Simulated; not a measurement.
# La6Sb2O6, r2SCAN: a self-consistent calculation at fixed positions

Program: an electronic-structure code (development build), plane waves with its own PAW datasets. The cell is a known structure type with other elements put in, at an estimated volume, with no exact symmetry. It was generated, and needn't be a real material.

## Input

Lengths are in Å, energies in eV and positions fractional. Keys for the starting density, mixing and convergence are left out.

```yaml
crystal:
  lattice:
    - [0.00166257, 4.12459387, 0.07932755]
    - [6.90537667, -2.05949041, 0.01888566]
    - [-1.11653088, 1.85235952, -10.77361485]
  atoms:
    - { symbol: La, position: [0.616447, 0.790364, 0.557902] }
    - { symbol: La, position: [0.395714, 0.210011, 0.437539] }
    - { symbol: La, position: [0.611224, 0.358759, 0.102187] }
    - { symbol: La, position: [0.350747, 0.654631, 0.899602] }
    - { symbol: La, position: [0.162505, 0.095591, 0.792411] }
    - { symbol: La, position: [0.855272, 0.897137, 0.20752] }
    - { symbol: Sb, position: [0.114849, 0.563518, 0.323541] }
    - { symbol: Sb, position: [0.861572, 0.443108, 0.683168] }
    - { symbol: O, position: [0.189212, 0.964638, 0.582023] }
    - { symbol: O, position: [0.833441, 0.031035, 0.413632] }
    - { symbol: O, position: [0.431718, 0.087199, 0.204877] }
    - { symbol: O, position: [0.559258, 0.917654, 0.802056] }
    - { symbol: O, position: [0.165159, 0.313168, 0.994374] }
    - { symbol: O, position: [0.841839, 0.69867, 0.017933] }
kpoints:
  mp_grid: { grid: [5, 3, 2], shift: [0.0, 0.0, 0.5] }
magnetization:
  spin_polarized: false
scf:
  occupations: { method: fermi_dirac }
  lower_state_search: "off"
hamiltonian:
  pseudopotentials: { kind: paw }
  xc: r2scan
basis:
  ecutwfc: 500
```

## Result

- Free energy: -54024.9712 eV per cell, -3858.9265 eV per atom (its zero depends on the PAW datasets)
- Energy extrapolated to zero smearing: -54024.9690 eV per cell
- Valence electrons: 132
- k-points at the start of the run: 15
- Spin: not polarised

Electrons near each atom are the smooth valence density's integral over a sphere (radii in Å: La 1.40, Sb 1.40, O 0.95). The spheres may overlap, only waves up to 11 Å⁻¹ are summed, and the values aren't ionic charges.

| Atom | Electrons |
|---|---|
| La 1 | 8.19 |
| La 2 | 8.18 |
| La 3 | 8.29 |
| La 4 | 8.28 |
| La 5 | 8.21 |
| La 6 | 8.26 |
| Sb 7 | 13.27 |
| Sb 8 | 13.25 |
| O 9 | 5.73 |
| O 10 | 5.74 |
| O 11 | 5.71 |
| O 12 | 5.73 |
| O 13 | 5.69 |
| O 14 | 5.70 |

Long-wave Fourier components of the smooth valence density, as its integral over the cell times exp(-iG·r), in electrons:

| h k l | d, Å | Re | Im |
|---|---|---|---|
| 0 0 1 | 10.797 | -4.46 | -0.80 |
| 0 1 0 | 6.864 | 0.04 | 1.43 |
| 0 1 -1 | 6.108 | -7.07 | -0.10 |
| 0 1 1 | 5.521 | -9.89 | 0.08 |
| 0 0 2 | 5.399 | -6.41 | 0.62 |
| 0 1 -2 | 4.493 | 2.33 | -0.27 |
| 0 1 2 | 4.031 | -4.91 | 1.47 |
| 1 0 0 | 3.928 | 5.58 | -0.55 |
| 1 -1 0 | 3.891 | -3.40 | -3.63 |
| 1 -1 1 | 3.884 | 5.18 | -0.97 |
| 1 0 1 | 3.834 | -5.40 | -2.42 |
| 0 0 3 | 3.599 | 6.42 | -2.01 |
| 1 0 -1 | 3.564 | -2.62 | 0.13 |
| 1 -1 -1 | 3.471 | 9.04 | 2.32 |

This state isn't known to be the ground state.
